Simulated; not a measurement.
# Mo10Pt6, PBE: a self-consistent calculation at fixed positions

Program: an electronic-structure code (development build), plane waves with its own PAW datasets. The cell is a known structure type with other elements put in, then strained and with its atoms displaced. It was generated, and needn't be a real material.

## Input

Lengths are in Å, energies in eV and positions fractional. Keys for the starting density, mixing and convergence are left out.

```yaml
crystal:
  lattice:
    - [7.6448, 0.048283, -0.029722]
    - [-3.780586, 6.500815, 0.048174]
    - [-0.021299, 0.027565, 5.398583]
  atoms:
    - { symbol: Mo, position: [0.249243, 0.999652, 0.249667] }
    - { symbol: Mo, position: [0.224673, 0.222448, 0.779826] }
    - { symbol: Mo, position: [0.990138, 0.236045, 0.288126] }
    - { symbol: Mo, position: [0.745106, 0.995331, 0.755245] }
    - { symbol: Mo, position: [0.763935, 0.749961, 0.233607] }
    - { symbol: Mo, position: [0.987758, 0.761307, 0.750785] }
    - { symbol: Mo, position: [0.353232, 0.631783, 0.041904] }
    - { symbol: Mo, position: [0.66854, 0.32532, 0.468278] }
    - { symbol: Mo, position: [0.671412, 0.31622, 0.961984] }
    - { symbol: Mo, position: [0.360108, 0.657039, 0.487064] }
    - { symbol: Pt, position: [0.570509, 0.988629, 0.289332] }
    - { symbol: Pt, position: [0.636446, 0.658889, 0.758271] }
    - { symbol: Pt, position: [0.977198, 0.614574, 0.25451] }
    - { symbol: Pt, position: [0.391712, 0.981769, 0.782427] }
    - { symbol: Pt, position: [0.410383, 0.402213, 0.277342] }
    - { symbol: Pt, position: [0.009062, 0.412103, 0.72835] }
kpoints:
  mp_grid: { grid: [3, 3, 4], shift: [0.5, 0.5, 0.0] }
magnetization:
  spin_polarized: false
scf:
  occupations: { method: fermi_dirac }
  lower_state_search: "off"
hamiltonian:
  pseudopotentials: { kind: paw }
  xc: pbe
basis:
  ecutwfc: 420
```

## Result

- Free energy: -124691.4517 eV per cell, -7793.2157 eV per atom (its zero depends on the PAW datasets)
- Energy extrapolated to zero smearing: -124691.1509 eV per cell
- Valence electrons: 248
- k-points at the start of the run: 19
- Spin: not polarised

Electrons near each atom are the smooth valence density's integral over a sphere (radii in Å: Mo 1.40, Pt 1.40). The spheres may overlap, only waves up to 11 Å⁻¹ are summed, and the values aren't ionic charges.

| Atom | Electrons |
|---|---|
| Mo 1 | 12.55 |
| Mo 2 | 12.35 |
| Mo 3 | 12.36 |
| Mo 4 | 12.79 |
| Mo 5 | 12.72 |
| Mo 6 | 12.58 |
| Mo 7 | 13.01 |
| Mo 8 | 12.92 |
| Mo 9 | 12.72 |
| Mo 10 | 13.10 |
| Pt 11 | 17.45 |
| Pt 12 | 17.61 |
| Pt 13 | 17.35 |
| Pt 14 | 17.23 |
| Pt 15 | 17.52 |
| Pt 16 | 17.21 |

Long-wave Fourier components of the smooth valence density, as its integral over the cell times exp(-iG·r), in electrons:

| h k l | d, Å | Re | Im |
|---|---|---|---|
| 1 0 0 | 6.633 | -19.0 | 5.77 |
| 1 -1 0 | 6.559 | -12.7 | 0.49 |
| 0 1 0 | 6.524 | -12.6 | 7.06 |
| 0 0 1 | 5.398 | -4.33 | -3.07 |
| 1 -1 -1 | 4.193 | 8.79 | -4.98 |
| 1 0 -1 | 4.190 | 3.22 | -8.67 |
| 1 0 1 | 4.184 | -5.40 | 4.62 |
| 0 1 1 | 4.180 | 1.85 | 9.23 |
| 1 -1 1 | 4.144 | -0.35 | -5.99 |
| 0 1 -1 | 4.138 | 3.71 | -3.19 |
| 2 -1 0 | 3.822 | -4.70 | -9.58 |
| 1 1 0 | 3.801 | -21.8 | -5.36 |
| 1 -2 0 | 3.760 | -14.7 | -13.4 |
| 2 0 0 | 3.316 | 6.89 | 6.23 |

This state isn't known to be the ground state.
